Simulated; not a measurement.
# Zr3In, r2SCAN: a self-consistent calculation at fixed positions

Program: an electronic-structure code (development build), plane waves with its own PAW datasets. The cell is strained, with displaced atoms. It was generated, and needn't be a real material.

## Input

Lengths are in Å, energies in eV and positions fractional. Keys for the starting density, mixing and convergence are left out.

```yaml
crystal:
  lattice:
    - [4.552509, -0.027884, -0.012273]
    - [-0.027884, 4.434124, 0.004996]
    - [-0.012273, 0.004996, 4.423401]
  atoms:
    - { symbol: Zr, position: [0.021288, 0.497786, 0.513725] }
    - { symbol: Zr, position: [0.495387, 0.987719, 0.50793] }
    - { symbol: Zr, position: [0.504892, 0.50482, 0.01545] }
    - { symbol: In, position: [0.955204, 0.985433, 0.00846] }
kpoints:
  mp_grid: { grid: [4, 4, 4], shift: [0.0, 0.0, 0.5] }
magnetization:
  spin_polarized: false
scf:
  occupations: { method: gaussian, width: 0.0173 }
  lower_state_search: "off"
hamiltonian:
  pseudopotentials: { kind: paw }
  xc: r2scan
basis:
  ecutwfc: 500
```

## Result

- Free energy: -18197.8656 eV per cell, -4549.4664 eV per atom (its zero depends on the PAW datasets)
- Energy extrapolated to zero smearing: -18197.8653 eV per cell
- Valence electrons: 49
- k-points at the start of the run: 32
- Spin: not polarised

Electrons near each atom are the smooth valence density's integral over a sphere (radii in Å: Zr 1.40, In 1.40). The spheres may overlap, only waves up to 11 Å⁻¹ are summed, and the values aren't ionic charges.

| Atom | Electrons |
|---|---|
| Zr 1 | 10.04 |
| Zr 2 | 10.07 |
| Zr 3 | 10.05 |
| In 4 | 11.69 |

Long-wave Fourier components of the smooth valence density, as its integral over the cell times exp(-iG·r), in electrons:

| h k l | d, Å | Re | Im |
|---|---|---|---|
| 1 0 0 | 4.552 | 0.98 | 1.67 |
| 0 1 0 | 4.434 | 1.40 | 1.72 |
| 0 0 1 | 4.423 | 1.42 | -0.20 |
| 1 -1 0 | 3.196 | 1.69 | 2.76 |
| 1 0 -1 | 3.181 | 1.32 | 3.01 |
| 1 0 1 | 3.164 | 1.76 | 3.83 |
| 1 1 0 | 3.157 | 1.27 | 2.60 |
| 0 1 1 | 3.135 | 1.79 | 0.47 |
| 0 1 -1 | 3.128 | 1.72 | 0.56 |
| 1 -1 -1 | 2.597 | 20.9 | 1.75 |
| 1 -1 1 | 2.584 | 20.8 | -1.18 |
| 1 1 -1 | 2.572 | 20.2 | 3.43 |
| 1 1 1 | 2.567 | 20.3 | 0.57 |
| 2 0 0 | 2.276 | 16.6 | 1.99 |

This state isn't known to be the ground state.
